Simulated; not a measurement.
# Hg12Ru4, a composed functional: a self-consistent calculation at fixed positions

Program: an electronic-structure code (development build), plane waves with its own PAW datasets. The cell is a known structure type with other elements put in, at an estimated volume. It was generated, and needn't be a real material.

## Input

Lengths are in Å, energies in eV and positions fractional. Keys for the starting density, mixing and convergence are left out.

```yaml
crystal:
  lattice:
    - [-3.472135, 4.900957, 0.0]
    - [3.472135, 0.0, 10.401419]
    - [3.472135, 4.900957, 0.0]
  atoms:
    - { symbol: Hg, position: [0.2784, 0.0746, 0.4476] }
    - { symbol: Hg, position: [0.7962, 0.0746, 0.9778] }
    - { symbol: Hg, position: [0.9778, 0.4254, 0.7962] }
    - { symbol: Hg, position: [0.4476, 0.4254, 0.2784] }
    - { symbol: Hg, position: [0.7216, 0.9254, 0.5524] }
    - { symbol: Hg, position: [0.2038, 0.9254, 0.0222] }
    - { symbol: Hg, position: [0.0222, 0.5746, 0.2038] }
    - { symbol: Hg, position: [0.5524, 0.5746, 0.7216] }
    - { symbol: Ru, position: [0.04164, 0.08328, 0.20836] }
    - { symbol: Ru, position: [0.20836, 0.41672, 0.04164] }
    - { symbol: Ru, position: [0.95836, 0.91672, 0.79164] }
    - { symbol: Ru, position: [0.79164, 0.58328, 0.95836] }
    - { symbol: Hg, position: [0.3445, 0.25, 0.9055] }
    - { symbol: Hg, position: [0.9055, 0.25, 0.3445] }
    - { symbol: Hg, position: [0.6555, 0.75, 0.0945] }
    - { symbol: Hg, position: [0.0945, 0.75, 0.6555] }
kpoints:
  mp_grid: { grid: [4, 2, 4], shift: [0.0, 0.5, 0.0] }
magnetization:
  spin_polarized: false
scf:
  occupations: { method: fermi_dirac, width: 0.0595 }
  lower_state_search: "off"
hamiltonian:
  pseudopotentials: { kind: paw }
  xc: { exchange: r2scan, correlation: pbe }
basis:
  ecutwfc: 500
```

## Result

- Free energy: -189448.4440 eV per cell, -11840.5278 eV per atom (its zero depends on the PAW datasets)
- Energy extrapolated to zero smearing: -189448.3702 eV per cell
- Valence electrons: 304
- k-points at the start of the run: 10
- Spin: not polarised

Electrons near each atom are the smooth valence density's integral over a sphere (radii in Å: Hg 1.40, Ru 1.40). The spheres may overlap, only waves up to 11 Å⁻¹ are summed, and the values aren't ionic charges.

| Atom | Electrons |
|---|---|
| Hg 1 | 18.88 |
| Hg 2 | 18.88 |
| Hg 3 | 18.88 |
| Hg 4 | 18.88 |
| Hg 5 | 18.88 |
| Hg 6 | 18.88 |
| Hg 7 | 18.88 |
| Hg 8 | 18.88 |
| Ru 9 | 16.25 |
| Ru 10 | 16.25 |
| Ru 11 | 16.25 |
| Ru 12 | 16.25 |
| Hg 13 | 18.99 |
| Hg 14 | 18.99 |
| Hg 15 | 18.99 |
| Hg 16 | 18.99 |

Long-wave Fourier components of the smooth valence density, as its integral over the cell times exp(-iG·r), in electrons:

| h k l | d, Å | Re | Im |
|---|---|---|---|
| 0 0 1 | 5.467 | 48.0 | 0.00 |
| 0 1 1 | 5.467 | -48.0 | 0.00 |
| 1 0 0 | 5.467 | 48.0 | 0.00 |
| 1 -1 0 | 5.467 | 48.0 | 0.00 |
| 0 2 0 | 5.201 | 39.4 | 0.00 |
| 1 1 1 | 4.434 | -32.0 | 0.00 |
| 1 -1 1 | 4.434 | 32.0 | 0.00 |
| 0 1 -1 | 4.388 | 9.67 | 0.00 |
| 1 1 0 | 4.388 | -9.67 | 0.00 |
| 1 -2 0 | 4.388 | -9.67 | 0.00 |
| 0 2 1 | 4.388 | -9.67 | 0.00 |
| 0 2 -1 | 3.354 | 24.8 | 0.00 |
| 0 3 1 | 3.354 | -24.8 | 0.00 |
| 1 2 0 | 3.354 | 24.8 | 0.00 |

This state isn't known to be the ground state.
